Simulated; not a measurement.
# CoAl8N9, PBE: a self-consistent calculation at fixed positions

Program: an electronic-structure code (development build), plane waves with its own PAW datasets. The cell is a slab in vacuum. It was generated, and needn't be a real material.

## Input

Lengths are in Å, energies in eV and positions fractional. Keys for the starting density, mixing and convergence are left out.

```yaml
crystal:
  lattice:
    - [9.38491503, 0.0, 0.0]
    - [-4.69245752, 8.12757483, 0.0]
    - [0.0, 0.0, 12.0]
  atoms:
    - { symbol: Co, position: [0.0, 0.0, 0.5], spin: 4.0 }
    - { symbol: Al, position: [0.0, 0.333333333, 0.5] }
    - { symbol: Al, position: [0.0, 0.666666667, 0.5] }
    - { symbol: Al, position: [0.333333333, 0.0, 0.5] }
    - { symbol: Al, position: [0.333333333, 0.333333333, 0.5] }
    - { symbol: Al, position: [0.333333333, 0.666666667, 0.5] }
    - { symbol: Al, position: [0.666666667, 0.0, 0.5] }
    - { symbol: Al, position: [0.666666667, 0.333333333, 0.5] }
    - { symbol: Al, position: [0.666666667, 0.666666667, 0.5] }
    - { symbol: "N", position: [0.119320354, 0.238640709, 0.5] }
    - { symbol: "N", position: [0.111111111, 0.555555556, 0.5] }
    - { symbol: "N", position: [0.119320354, 0.880679646, 0.5] }
    - { symbol: "N", position: [0.444444444, 0.222222222, 0.5] }
    - { symbol: "N", position: [0.444444444, 0.555555556, 0.5] }
    - { symbol: "N", position: [0.444444444, 0.888888889, 0.5] }
    - { symbol: "N", position: [0.777777778, 0.222222222, 0.5] }
    - { symbol: "N", position: [0.777777778, 0.555555556, 0.5] }
    - { symbol: "N", position: [0.761359291, 0.880679646, 0.5] }
kpoints:
  mp_grid: { grid: [3, 3, 1], shift: [0.0, 0.0, 0.0] }
magnetization:
  spin_polarized: true
scf:
  occupations: { method: fermi_dirac, width: 0.0118 }
hamiltonian:
  pseudopotentials: { kind: paw }
  xc: pbe
basis:
  ecutwfc: 420
```

## Result

- Free energy: -12892.9824 eV per cell, -716.2768 eV per atom (its zero depends on the PAW datasets)
- Energy extrapolated to zero smearing: -12892.9824 eV per cell
- Valence electrons: 86
- k-points at the start of the run: 3
- Spin: collinear
- Total spin moment of the cell: about 4.0 μB

Electrons near each atom are the smooth valence density's integral over a sphere (radii in Å: Co 1.39, Al 1.40, N 1.02). The spheres may overlap, only waves up to 11 Å⁻¹ are summed, and the values aren't ionic charges. The spin moments are the program's own, from other spheres that don't overlap.

| Atom | Electrons | Spin moment, μB |
|---|---|---|
| Co 1 | 16.66 | 2.54 |
| Al 2 | 3.54 | 0.00 |
| Al 3 | 3.54 | 0.00 |
| Al 4 | 3.54 | 0.00 |
| Al 5 | 3.54 | 0.00 |
| Al 6 | 3.38 | 0.00 |
| Al 7 | 3.54 | 0.00 |
| Al 8 | 3.38 | 0.00 |
| Al 9 | 3.54 | 0.00 |
| N 10 | 5.06 | 0.22 |
| N 11 | 5.11 | 0.03 |
| N 12 | 5.06 | 0.22 |
| N 13 | 5.11 | 0.00 |
| N 14 | 5.11 | 0.03 |
| N 15 | 5.11 | 0.03 |
| N 16 | 5.11 | 0.00 |
| N 17 | 5.11 | 0.00 |
| N 18 | 5.06 | 0.22 |

Long-wave Fourier components of the smooth valence density, as its integral over the cell times exp(-iG·r), in electrons:

| h k l | d, Å | Re | Im |
|---|---|---|---|
| 0 0 1 | 12.000 | -82.5 | 0.00 |
| 1 0 0 | 8.128 | 12.9 | -0.32 |
| 1 -1 0 | 8.128 | 12.9 | 0.32 |
| 0 1 0 | 8.128 | 12.9 | 0.32 |
| 1 0 1 | 6.729 | -12.8 | 0.32 |
| 1 0 -1 | 6.729 | -12.8 | 0.32 |
| 1 -1 1 | 6.729 | -12.8 | -0.32 |
| 1 -1 -1 | 6.729 | -12.8 | -0.32 |
| 0 1 1 | 6.729 | -12.8 | -0.32 |
| 0 1 -1 | 6.729 | -12.8 | -0.32 |
| 0 0 2 | 6.000 | 73.1 | 0.00 |
| 0 1 2 | 4.827 | 12.4 | 0.29 |
| 0 1 -2 | 4.827 | 12.4 | 0.29 |
| 1 0 2 | 4.827 | 12.4 | -0.29 |

This state isn't known to be the ground state.
